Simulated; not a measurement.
# Ni4Sb2Te4, a composed functional: a self-consistent calculation at fixed positions

Program: an electronic-structure code (development build), plane waves with its own PAW datasets. The cell matches entry 9010633 of the Crystallography Open Database, at 1.019 times its volume per atom.

## Input

Lengths are in Å, energies in eV and positions fractional. Keys for the starting density, mixing and convergence are left out.

```yaml
crystal:
  lattice:
    - [3.93336706, 0.0, 0.0]
    - [-1.96668353, 3.40639247, 0.0]
    - [0.0, 0.0, 15.77975499]
  atoms:
    - { symbol: Ni, position: [0.0, 0.0, 0.1657] }
    - { symbol: Ni, position: [0.0, 0.0, 0.6657] }
    - { symbol: Ni, position: [0.0, 0.0, 0.3343] }
    - { symbol: Ni, position: [0.0, 0.0, 0.8343] }
    - { symbol: Sb, position: [0.33333, 0.66667, 0.25] }
    - { symbol: Sb, position: [0.66666, 0.33333, 0.75] }
    - { symbol: Te, position: [0.33333, 0.66667, 0.58704] }
    - { symbol: Te, position: [0.66666, 0.33333, 0.08704] }
    - { symbol: Te, position: [0.33333, 0.66667, 0.91296] }
    - { symbol: Te, position: [0.66667, 0.33334, 0.41296] }
kpoints:
  mp_grid: { grid: [5, 5, 2], shift: [0.0, 0.0, 0.5] }
magnetization:
  spin_polarized: false
scf:
  occupations: { method: fermi_dirac, width: 0.0531 }
  lower_state_search: "off"
hamiltonian:
  pseudopotentials: { kind: paw }
  xc: { exchange: r2scan, correlation: pbesol }
basis:
  ecutwfc: 500
```

## Result

- Free energy: -64435.5491 eV per cell, -6443.5549 eV per atom (its zero depends on the PAW datasets)
- Energy extrapolated to zero smearing: -64435.5069 eV per cell
- Valence electrons: 166
- k-points at the start of the run: 5
- Spin: not polarised

Electrons near each atom are the smooth valence density's integral over a sphere (radii in Å: Ni 1.38, Sb 1.40, Te 1.40). The spheres may overlap, only waves up to 11 Å⁻¹ are summed, and the values aren't ionic charges.

| Atom | Electrons |
|---|---|
| Ni 1 | 17.82 |
| Ni 2 | 17.82 |
| Ni 3 | 17.82 |
| Ni 4 | 17.82 |
| Sb 5 | 13.19 |
| Sb 6 | 13.19 |
| Te 7 | 14.14 |
| Te 8 | 14.14 |
| Te 9 | 14.14 |
| Te 10 | 14.14 |

Long-wave Fourier components of the smooth valence density, as its integral over the cell times exp(-iG·r), in electrons:

| h k l | d, Å | Re | Im |
|---|---|---|---|
| 0 0 2 | 7.890 | -34.1 | 0.00 |
| 0 0 4 | 3.945 | -36.6 | 0.00 |
| 0 1 0 | 3.406 | 27.3 | 0.00 |
| 1 0 0 | 3.406 | 27.3 | 0.00 |
| 1 -1 0 | 3.406 | 27.3 | 0.00 |
| 0 1 1 | 3.330 | -1.78 | 0.00 |
| 0 1 -1 | 3.330 | 1.78 | 0.00 |
| 1 0 1 | 3.330 | 1.78 | 0.00 |
| 1 0 -1 | 3.330 | -1.78 | 0.00 |
| 1 -1 1 | 3.330 | -1.78 | 0.00 |
| 1 -1 -1 | 3.330 | 1.78 | 0.00 |
| 0 1 2 | 3.127 | -27.0 | 0.00 |
| 0 1 -2 | 3.127 | -27.0 | 0.00 |
| 1 0 2 | 3.127 | -27.0 | 0.00 |

This state isn't known to be the ground state.
